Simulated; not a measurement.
# Th2S2O2, a composed functional: a self-consistent calculation at fixed positions

Program: an electronic-structure code (development build), plane waves with its own PAW datasets. The cell is strained, with displaced atoms. It was generated, and needn't be a real material.

## Input

Lengths are in Å, energies in eV and positions fractional. Keys for the starting density, mixing and convergence are left out.

```yaml
crystal:
  lattice:
    - [3.997799, 0.001242, 0.037793]
    - [0.001242, 4.025681, 0.023937]
    - [0.064421, 0.040803, 6.904547]
  atoms:
    - { symbol: Th, position: [0.285348, 0.225022, 0.196574] }
    - { symbol: Th, position: [0.776343, 0.749679, 0.82587] }
    - { symbol: S, position: [0.295018, 0.27708, 0.63712] }
    - { symbol: S, position: [0.764515, 0.713719, 0.367139] }
    - { symbol: O, position: [0.763152, 0.262812, 0.002709] }
    - { symbol: O, position: [0.259329, 0.741546, 0.019418] }
kpoints:
  mp_grid: { grid: [3, 3, 2], shift: [0, 0, 0] }
magnetization:
  spin_polarized: false
scf:
  occupations: { method: gaussian, width: 0.0484 }
hamiltonian:
  pseudopotentials: { kind: paw }
  xc: { preset: r2scan0, exx: 0.1 }
basis:
  ecutwfc: 500
```

## Result

The hybrid ran on the mesh above. Its free energy and density were then corrected to a 5×5×3 mesh, by adding the change that an r2SCAN run showed between the two meshes.

- Free energy: -29449.2589 eV per cell, -4908.2098 eV per atom (its zero depends on the PAW datasets)
- Valence electrons: 48
- k-points at the start of the run: 10
- Spin: not polarised

Electrons near each atom are the smooth valence density's integral over a sphere (radii in Å: Th 1.40, S 1.32, O 0.95). The spheres may overlap, only waves up to 11 Å⁻¹ are summed, and the values aren't ionic charges.

| Atom | Electrons |
|---|---|
| Th 1 | 8.47 |
| Th 2 | 8.45 |
| S 3 | 5.38 |
| S 4 | 5.39 |
| O 5 | 5.83 |
| O 6 | 5.82 |

Long-wave Fourier components of the smooth valence density, as its integral over the cell times exp(-iG·r), in electrons:

| h k l | d, Å | Re | Im |
|---|---|---|---|
| 0 0 1 | 6.903 | 11.8 | -1.23 |
| 0 1 0 | 4.026 | -1.32 | 0.04 |
| 1 0 0 | 3.997 | -0.95 | 0.19 |
| 0 1 1 | 3.495 | -3.02 | 0.02 |
| 1 0 1 | 3.488 | -3.88 | 1.36 |
| 0 1 -1 | 3.460 | 3.87 | 1.14 |
| 0 0 2 | 3.452 | 2.14 | -0.39 |
| 1 0 -1 | 3.431 | 4.81 | -0.29 |
| 1 1 0 | 2.837 | -2.56 | 0.76 |
| 1 -1 0 | 2.836 | 2.41 | -2.35 |
| 1 1 1 | 2.644 | 7.43 | -1.09 |
| 1 0 2 | 2.637 | -8.52 | 2.35 |
| 0 1 2 | 2.636 | -8.01 | 0.22 |
| 1 -1 1 | 2.628 | -9.51 | 1.11 |

This state isn't known to be the ground state.
